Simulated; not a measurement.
# TmNbF6, BLYP: a self-consistent calculation at fixed positions

Program: an electronic-structure code (development build), plane waves with its own PAW datasets. The cell is a known structure type with other elements put in, then strained and with its atoms displaced. It was generated, and needn't be a real material.

## Input

Lengths are in Å, energies in eV and positions fractional. Keys for the starting density, mixing and convergence are left out.

```yaml
crystal:
  lattice:
    - [5.491722, -0.063783, -0.014088]
    - [-2.801098, 4.822336, -0.092845]
    - [0.024268, -3.296431, 5.023523]
  atoms:
    - { symbol: Tm, position: [0.512352, 0.006168, 0.529431] }
    - { symbol: Nb, position: [0.006726, 0.044787, 0.97657] }
    - { symbol: F, position: [0.349131, 0.530064, 0.279055] }
    - { symbol: F, position: [0.757767, 0.084878, 0.232221] }
    - { symbol: F, position: [0.170015, 0.964654, 0.30696] }
    - { symbol: F, position: [0.695461, 0.526853, 0.7221] }
    - { symbol: F, position: [0.218506, 0.886311, 0.767721] }
    - { symbol: F, position: [0.857154, 0.077607, 0.708454] }
kpoints:
  mp_grid: { grid: [4, 5, 4], shift: [0.5, 0.0, 0.5] }
magnetization:
  spin_polarized: false
scf:
  occupations: { method: fermi_dirac }
  lower_state_search: "off"
hamiltonian:
  pseudopotentials: { kind: paw }
  xc: blyp
basis:
  ecutwfc: 420
```

## Result

- Free energy: -22372.5135 eV per cell, -2796.5642 eV per atom (its zero depends on the PAW datasets)
- Energy extrapolated to zero smearing: -22372.2667 eV per cell
- Valence electrons: 78
- k-points at the start of the run: 40
- Spin: not polarised

Electrons near each atom are the smooth valence density's integral over a sphere (radii in Å: Tm 1.40, Nb 1.40, F 0.96). The spheres may overlap, only waves up to 11 Å⁻¹ are summed, and the values aren't ionic charges.

| Atom | Electrons |
|---|---|
| Tm 1 | 21.50 |
| Nb 2 | 11.61 |
| F 3 | 6.81 |
| F 4 | 6.72 |
| F 5 | 6.70 |
| F 6 | 6.76 |
| F 7 | 6.78 |
| F 8 | 6.84 |

Long-wave Fourier components of the smooth valence density, as its integral over the cell times exp(-iG·r), in electrons:

| h k l | d, Å | Re | Im |
|---|---|---|---|
| 0 0 1 | 4.954 | -14.4 | 5.01 |
| 0 1 -1 | 4.612 | -7.54 | -5.33 |
| 1 -1 0 | 4.556 | -7.25 | 3.25 |
| 1 0 0 | 4.462 | -6.88 | 1.37 |
| 1 -1 1 | 4.068 | 33.2 | -0.55 |
| 1 0 -1 | 4.028 | 33.8 | -2.36 |
| 0 1 0 | 3.950 | 35.3 | -1.42 |
| 0 1 -2 | 2.996 | 17.3 | -0.72 |
| 1 -1 -1 | 2.918 | 10.8 | 3.52 |
| 1 0 1 | 2.883 | 13.3 | 0.05 |
| 1 -2 1 | 2.787 | 5.42 | -2.36 |
| 2 -1 0 | 2.745 | 10.1 | -1.46 |
| 1 1 -1 | 2.731 | 7.38 | -0.26 |
| 1 -1 2 | 2.547 | -5.32 | 8.10 |

This state isn't known to be the ground state.
